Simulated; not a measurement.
# Te2AgSb, HSE06 with spin-orbit coupling: a self-consistent calculation at fixed positions

Program: an electronic-structure code (development build), plane waves with its own PAW datasets. The cell is a crystal's, with a point defect. It was generated, and needn't be a real material.

## Input

Lengths are in Å, energies in eV and positions fractional. Keys for the starting density, mixing and convergence are left out.

```yaml
crystal:
  lattice:
    - [4.164783, 0.149842, 0.012172]
    - [-1.952624, 3.552508, -0.074765]
    - [-2.019258, 1.004718, 6.867744]
  atoms:
    - { symbol: Te, position: [0.199968, 0.682393, 0.756759] }
    - { symbol: Ag, position: [0.71609, 0.210676, 0.246369] }
    - { symbol: Te, position: [0.500258, 0.540022, 0.492996] }
    - { symbol: Sb, position: [0.929074, 0.948757, 0.996767] }
kpoints:
  mp_grid: { grid: [3, 3, 2], shift: [0, 0, 0] }
magnetization:
  noncollinear: true
  spin_orbit: true
scf:
  occupations: { method: gaussian, width: 0.0112 }
hamiltonian:
  pseudopotentials: { kind: paw_fr }
  xc: hse06
basis:
  ecutwfc: 420
```

## Result

The hybrid ran on the mesh above. Its free energy and density were then corrected to a 5×5×3 mesh, by adding the change that a PBE run showed between the two meshes.

- Free energy: -28043.2846 eV per cell, -7010.8212 eV per atom (its zero depends on the PAW datasets)
- Valence electrons: 66
- k-points at the start of the run: 10
- Spin: spinor wavefunctions, with every site's spin moment under 0.01 μB

Electrons near each atom are the smooth valence density's integral over a sphere (radii in Å: Te 1.40, Ag 1.40, Sb 1.40). The spheres may overlap, only waves up to 11 Å⁻¹ are summed, and the values aren't ionic charges.

| Atom | Electrons |
|---|---|
| Te 1 | 14.08 |
| Ag 2 | 18.04 |
| Te 3 | 14.15 |
| Sb 4 | 13.08 |

Long-wave Fourier components of the smooth valence density, as the integral over the cell of the density times exp(-iG·r), in electrons:

| h k l | d, Å | Re | Im |
|---|---|---|---|
| 0 0 1 | 6.893 | 0.06 | -3.67 |
| 1 0 0 | 3.655 | -1.37 | 8.04 |
| 0 1 0 | 3.587 | -1.72 | 1.89 |
| 1 0 -1 | 3.516 | -3.89 | -2.69 |
| 0 0 2 | 3.446 | -3.90 | 1.58 |
| 1 -1 -1 | 3.434 | -0.61 | -4.55 |
| 0 1 1 | 3.376 | -3.48 | -6.33 |
| 1 -1 0 | 3.338 | -4.23 | 5.30 |
| 0 1 -1 | 3.019 | 38.3 | 6.98 |
| 1 0 1 | 3.003 | 38.6 | 9.82 |
| 1 -1 -2 | 2.864 | 38.4 | 0.94 |
| 1 0 -2 | 2.784 | -2.56 | 0.33 |
| 1 -1 1 | 2.704 | -1.31 | 1.99 |
| 0 1 2 | 2.673 | -1.41 | 7.33 |

This state isn't known to be the ground state.
